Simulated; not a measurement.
# ScCa4S5O4, a composed functional: a self-consistent calculation at fixed positions

Program: an electronic-structure code (development build), plane waves with its own PAW datasets. The cell is a known structure type with other elements put in, at an estimated volume. It was generated, and needn't be a real material.

## Input

Lengths are in Å, energies in eV and positions fractional. Keys for the starting density, mixing and convergence are left out.

```yaml
crystal:
  lattice:
    - [0.0, 3.822398, 0.0]
    - [3.822398, 0.0, 0.0]
    - [1.911199, 1.911199, -17.194457]
  atoms:
    - { symbol: Sc, position: [0.5, 0.5, 0.0] }
    - { symbol: Ca, position: [0.11378, 0.11378, 0.77244] }
    - { symbol: Ca, position: [0.88622, 0.88622, 0.22756] }
    - { symbol: Ca, position: [0.30807, 0.30807, 0.38386] }
    - { symbol: Ca, position: [0.69193, 0.69193, 0.61614] }
    - { symbol: S, position: [0.0, 0.0, 0.0] }
    - { symbol: S, position: [0.2229, 0.2229, 0.5542] }
    - { symbol: S, position: [0.7771, 0.7771, 0.4458] }
    - { symbol: S, position: [0.4232, 0.4232, 0.1536] }
    - { symbol: S, position: [0.5768, 0.5768, 0.8464] }
    - { symbol: O, position: [0.6515, 0.1515, 0.697] }
    - { symbol: O, position: [0.1515, 0.6515, 0.697] }
    - { symbol: O, position: [0.3485, 0.8485, 0.303] }
    - { symbol: O, position: [0.8485, 0.3485, 0.303] }
kpoints:
  mp_grid: { grid: [5, 5, 1], shift: [0.5, 0.5, 0.5] }
magnetization:
  spin_polarized: false
scf:
  occupations: { method: cold, width: 0.0644 }
  lower_state_search: "off"
hamiltonian:
  pseudopotentials: { kind: paw }
  xc: { exchange: r2scan, correlation: pbe }
basis:
  ecutwfc: 500
```

## Result

- Free energy: -16240.7919 eV per cell, -1160.0566 eV per atom (its zero depends on the PAW datasets)
- Energy extrapolated to zero smearing: -16240.7949 eV per cell
- Valence electrons: 105
- k-points at the start of the run: 9
- Spin: not polarised

Electrons near each atom are the smooth valence density's integral over a sphere (radii in Å: Sc 1.40, Ca 1.40, S 1.32, O 0.95). The spheres may overlap, only waves up to 11 Å⁻¹ are summed, and the values aren't ionic charges.

| Atom | Electrons |
|---|---|
| Sc 1 | 9.29 |
| Ca 2 | 8.57 |
| Ca 3 | 8.57 |
| Ca 4 | 8.57 |
| Ca 5 | 8.57 |
| S 6 | 5.32 |
| S 7 | 5.07 |
| S 8 | 5.07 |
| S 9 | 5.20 |
| S 10 | 5.20 |
| O 11 | 5.51 |
| O 12 | 5.51 |
| O 13 | 5.51 |
| O 14 | 5.51 |

Long-wave Fourier components of the smooth valence density, as its integral over the cell times exp(-iG·r), in electrons:

| h k l | d, Å | Re | Im |
|---|---|---|---|
| 0 0 1 | 17.195 | -7.38 | 0.00 |
| 0 0 2 | 8.597 | -13.9 | 0.00 |
| 0 0 3 | 5.731 | 21.1 | 0.00 |
| 0 0 4 | 4.299 | 10.5 | 0.00 |
| 0 1 0 | 3.799 | -3.67 | 0.00 |
| 0 1 1 | 3.799 | -3.66 | 0.00 |
| 1 0 0 | 3.799 | -3.67 | 0.00 |
| 1 0 1 | 3.799 | -3.66 | 0.00 |
| 0 1 2 | 3.626 | -3.37 | 0.00 |
| 0 1 -1 | 3.626 | -3.37 | 0.00 |
| 1 0 2 | 3.626 | -3.37 | 0.00 |
| 1 0 -1 | 3.626 | -3.37 | 0.00 |
| 0 0 5 | 3.439 | 11.1 | 0.00 |
| 0 1 3 | 3.341 | -17.4 | 0.00 |

This state isn't known to be the ground state.
